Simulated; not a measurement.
# SiCaO4Li2, r2SCAN50: a self-consistent calculation at fixed positions

Program: an electronic-structure code (development build), plane waves with its own PAW datasets. The cell matches entry 1529968 of the Crystallography Open Database, at 1.022 times its volume per atom.

## Input

Lengths are in Å, energies in eV and positions fractional. Keys for the starting density, mixing and convergence are left out.

```yaml
crystal:
  lattice:
    - [-2.541908, 2.541908, 3.266657]
    - [2.541908, -2.541908, 3.266657]
    - [2.541908, 2.541908, -3.266657]
  atoms:
    - { symbol: Si, position: [0.0, 0.0, 0.0] }
    - { symbol: Ca, position: [0.5, 0.5, 0.0] }
    - { symbol: O, position: [0.331, 0.331, 0.378] }
    - { symbol: O, position: [0.669, 0.047, 0.0] }
    - { symbol: O, position: [0.953, 0.953, 0.622] }
    - { symbol: O, position: [0.047, 0.669, 0.0] }
    - { symbol: Li, position: [0.75, 0.25, 0.5] }
    - { symbol: Li, position: [0.25, 0.75, 0.5] }
kpoints:
  mp_grid: { grid: [3, 3, 3], shift: [0, 0, 0] }
magnetization:
  spin_polarized: false
scf:
  occupations: { method: gaussian, width: 0.0475 }
hamiltonian:
  pseudopotentials: { kind: paw }
  xc: r2scan50
basis:
  ecutwfc: 500
```

## Result

The hybrid ran on the mesh above. Its free energy and density were then corrected to a 5×5×5 mesh, by adding the change that an r2SCAN run showed between the two meshes.

- Free energy: -5154.6438 eV per cell, -644.3305 eV per atom (its zero depends on the PAW datasets)
- Valence electrons: 44
- k-points at the start of the run: 6
- Spin: not polarised

Electrons near each atom are the smooth valence density's integral over a sphere (radii in Å: Si 1.40, Ca 1.40, O 0.95, Li 1.40). The spheres may overlap, only waves up to 11 Å⁻¹ are summed, and the values aren't ionic charges.

| Atom | Electrons |
|---|---|
| Si 1 | 7.06 |
| Ca 2 | 8.40 |
| O 3 | 5.90 |
| O 4 | 5.90 |
| O 5 | 5.90 |
| O 6 | 5.90 |
| Li 7 | 3.64 |
| Li 8 | 3.64 |

Long-wave Fourier components of the smooth valence density, as its integral over the cell times exp(-iG·r), in electrons:

| h k l | d, Å | Re | Im |
|---|---|---|---|
| 0 1 0 | 4.012 | -0.17 | 0.00 |
| 0 1 -1 | 4.012 | -0.17 | 0.00 |
| 1 0 0 | 4.012 | -0.17 | 0.00 |
| 1 0 -1 | 4.012 | -0.17 | 0.00 |
| 0 0 1 | 3.595 | 6.52 | 0.00 |
| 1 -1 0 | 3.595 | 6.52 | 0.00 |
| 1 1 -1 | 3.267 | -1.02 | 0.00 |
| 1 -1 1 | 2.542 | -2.99 | 0.00 |
| 1 -1 -1 | 2.542 | -2.99 | 0.00 |
| 0 2 -1 | 2.418 | 7.90 | -13.1 |
| 1 1 0 | 2.418 | 7.90 | 13.1 |
| 1 1 -2 | 2.418 | 7.90 | 13.1 |
| 2 0 -1 | 2.418 | 7.90 | -13.1 |
| 0 1 -2 | 2.147 | -6.12 | 6.83 |

This state isn't known to be the ground state.
